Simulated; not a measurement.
# Ni4Tm2Si4, r2SCAN: a self-consistent calculation at fixed positions

Program: an electronic-structure code (development build), plane waves with its own PAW datasets. The cell is a known structure type with other elements put in, at an estimated volume. It was generated, and needn't be a real material.

## Input

Lengths are in Å, energies in eV and positions fractional. Keys for the starting density, mixing and convergence are left out.

```yaml
crystal:
  lattice:
    - [3.94960139, 3.94960139, 0.0]
    - [-3.94960139, 3.94960139, 0.0]
    - [1.9748007, 1.9748007, -4.71261545]
  atoms:
    - { symbol: Ni, position: [0.0, 0.75, 0.5], spin: 2.0 }
    - { symbol: Ni, position: [0.5, 0.25, 0.5], spin: -2.0 }
    - { symbol: Ni, position: [0.0, 0.25, 0.5], spin: 2.0 }
    - { symbol: Ni, position: [0.5, 0.75, 0.5], spin: -2.0 }
    - { symbol: Tm, position: [0.0, 0.0, 0.0], spin: 2.0 }
    - { symbol: Tm, position: [0.5, 0.5, 0.0], spin: -2.0 }
    - { symbol: Si, position: [0.371, 0.0, 0.258], spin: 0.0 }
    - { symbol: Si, position: [0.871, 0.5, 0.258], spin: 0.0 }
    - { symbol: Si, position: [0.129, 0.5, 0.742], spin: 0.0 }
    - { symbol: Si, position: [0.629, 0.0, 0.742], spin: 0.0 }
kpoints:
  mp_grid: { grid: [4, 3, 4], shift: [0.0, 0.0, 0.5] }
magnetization:
  spin_polarized: true
scf:
  occupations: { method: fermi_dirac }
hamiltonian:
  pseudopotentials: { kind: paw }
  xc: r2scan
basis:
  ecutwfc: 500
```

## Result

- Free energy: -51791.5021 eV per cell, -5179.1502 eV per atom (its zero depends on the PAW datasets)
- Energy extrapolated to zero smearing: -51791.3639 eV per cell
- Valence electrons: 134
- k-points at the start of the run: 24 (the crystal's symmetry wasn't imposed)
- Spin: collinear
- Total spin moment of the cell: about 0.0 μB

Electrons near each atom are the smooth valence density's integral over a sphere (radii in Å: Ni 1.38, Tm 1.40, Si 1.40). The spheres may overlap, only waves up to 11 Å⁻¹ are summed, and the values aren't ionic charges. The spin moments are the program's own, from other spheres that don't overlap.

| Atom | Electrons | Spin moment, μB |
|---|---|---|
| Ni 1 | 18.12 | 0.00 |
| Ni 2 | 18.12 | 0.00 |
| Ni 3 | 18.12 | 0.00 |
| Ni 4 | 18.12 | 0.00 |
| Tm 5 | 20.82 | 1.70 |
| Tm 6 | 20.82 | -1.70 |
| Si 7 | 3.82 | 0.00 |
| Si 8 | 3.82 | 0.00 |
| Si 9 | 3.82 | 0.00 |
| Si 10 | 3.82 | 0.00 |

Long-wave Fourier components of the smooth valence density, as its integral over the cell times exp(-iG·r), in electrons:

| h k l | d, Å | Re | Im |
|---|---|---|---|
| 0 0 1 | 4.713 | -26.0 | 0.00 |
| 1 -1 1 | 3.643 | 29.9 | 0.00 |
| 1 1 1 | 3.643 | 29.9 | 0.00 |
| 1 -1 0 | 3.643 | 29.9 | 0.00 |
| 1 1 0 | 3.643 | 29.9 | 0.00 |
| 0 2 0 | 2.793 | -19.4 | 0.00 |
| 2 0 1 | 2.793 | -19.4 | 0.00 |
| 1 1 2 | 2.459 | 28.9 | 0.00 |
| 1 -1 2 | 2.459 | 28.9 | 0.00 |
| 1 -1 -1 | 2.459 | 28.9 | 0.00 |
| 1 1 -1 | 2.459 | 28.9 | 0.00 |
| 2 0 2 | 2.403 | 74.9 | 0.00 |
| 0 2 1 | 2.403 | 74.9 | 0.00 |
| 0 2 -1 | 2.403 | 74.9 | 0.00 |

This state isn't known to be the ground state. An open f shell has many self-consistent states, and a run often ends in a higher one.
